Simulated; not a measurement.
# Pb2Cl6, PBE: a self-consistent calculation at fixed positions

Program: an electronic-structure code (development build), plane waves with its own PAW datasets. The cell is a known structure type with other elements put in, then strained and with its atoms displaced. It was generated, and needn't be a real material.

## Input

Lengths are in Å, energies in eV and positions fractional. Keys for the starting density, mixing and convergence are left out.

```yaml
crystal:
  lattice:
    - [5.481467, 0.00932, 0.005723]
    - [-2.460435, 6.546312, 3.941076]
    - [0.836824, -3.330018, 3.926407]
  atoms:
    - { symbol: Pb, position: [0.023083, 0.16049, 0.802434] }
    - { symbol: Pb, position: [0.993769, 0.798273, 0.156861] }
    - { symbol: Cl, position: [0.282029, 0.157213, 0.120726] }
    - { symbol: Cl, position: [0.713228, 0.869032, 0.850886] }
    - { symbol: Cl, position: [0.224394, 0.486575, 0.785959] }
    - { symbol: Cl, position: [0.758836, 0.531988, 0.215727] }
    - { symbol: Cl, position: [0.297059, 0.80405, 0.44432] }
    - { symbol: Cl, position: [0.70088, 0.214208, 0.5594] }
kpoints:
  mp_grid: { grid: [4, 3, 4], shift: [0.5, 0.5, 0.5] }
magnetization:
  spin_polarized: false
scf:
  occupations: { method: fermi_dirac }
  lower_state_search: "off"
hamiltonian:
  pseudopotentials: { kind: paw }
  xc: pbe
basis:
  ecutwfc: 420
```

## Result

- Free energy: -30292.1529 eV per cell, -3786.5191 eV per atom (its zero depends on the PAW datasets)
- Energy extrapolated to zero smearing: -30292.0852 eV per cell
- Valence electrons: 70
- k-points at the start of the run: 24
- Spin: not polarised

Electrons near each atom are the smooth valence density's integral over a sphere (radii in Å: Pb 1.40, Cl 1.28). The spheres may overlap, only waves up to 11 Å⁻¹ are summed, and the values aren't ionic charges.

| Atom | Electrons |
|---|---|
| Pb 1 | 12.04 |
| Pb 2 | 12.18 |
| Cl 3 | 6.24 |
| Cl 4 | 6.23 |
| Cl 5 | 6.17 |
| Cl 6 | 6.34 |
| Cl 7 | 6.22 |
| Cl 8 | 6.16 |

Long-wave Fourier components of the smooth valence density, as its integral over the cell times exp(-iG·r), in electrons:

| h k l | d, Å | Re | Im |
|---|---|---|---|
| 0 1 0 | 7.546 | 8.83 | 1.21 |
| 1 0 0 | 5.191 | 17.0 | -1.19 |
| 0 0 1 | 5.081 | 8.63 | 1.98 |
| 1 -1 0 | 4.983 | 6.75 | -1.91 |
| 0 1 -1 | 4.570 | -12.6 | -1.23 |
| 1 -1 1 | 3.998 | -11.8 | -0.27 |
| 0 1 1 | 3.932 | 16.4 | 4.70 |
| 1 0 1 | 3.841 | 9.95 | 0.25 |
| 1 1 0 | 3.805 | 3.15 | 0.68 |
| 0 2 0 | 3.773 | -12.0 | -2.76 |
| 1 -2 0 | 3.567 | -4.94 | 3.96 |
| 1 0 -1 | 3.453 | 8.17 | -1.82 |
| 0 2 -1 | 3.294 | -2.46 | -4.05 |
| 1 -2 1 | 3.289 | 1.47 | 6.07 |

This state isn't known to be the ground state.
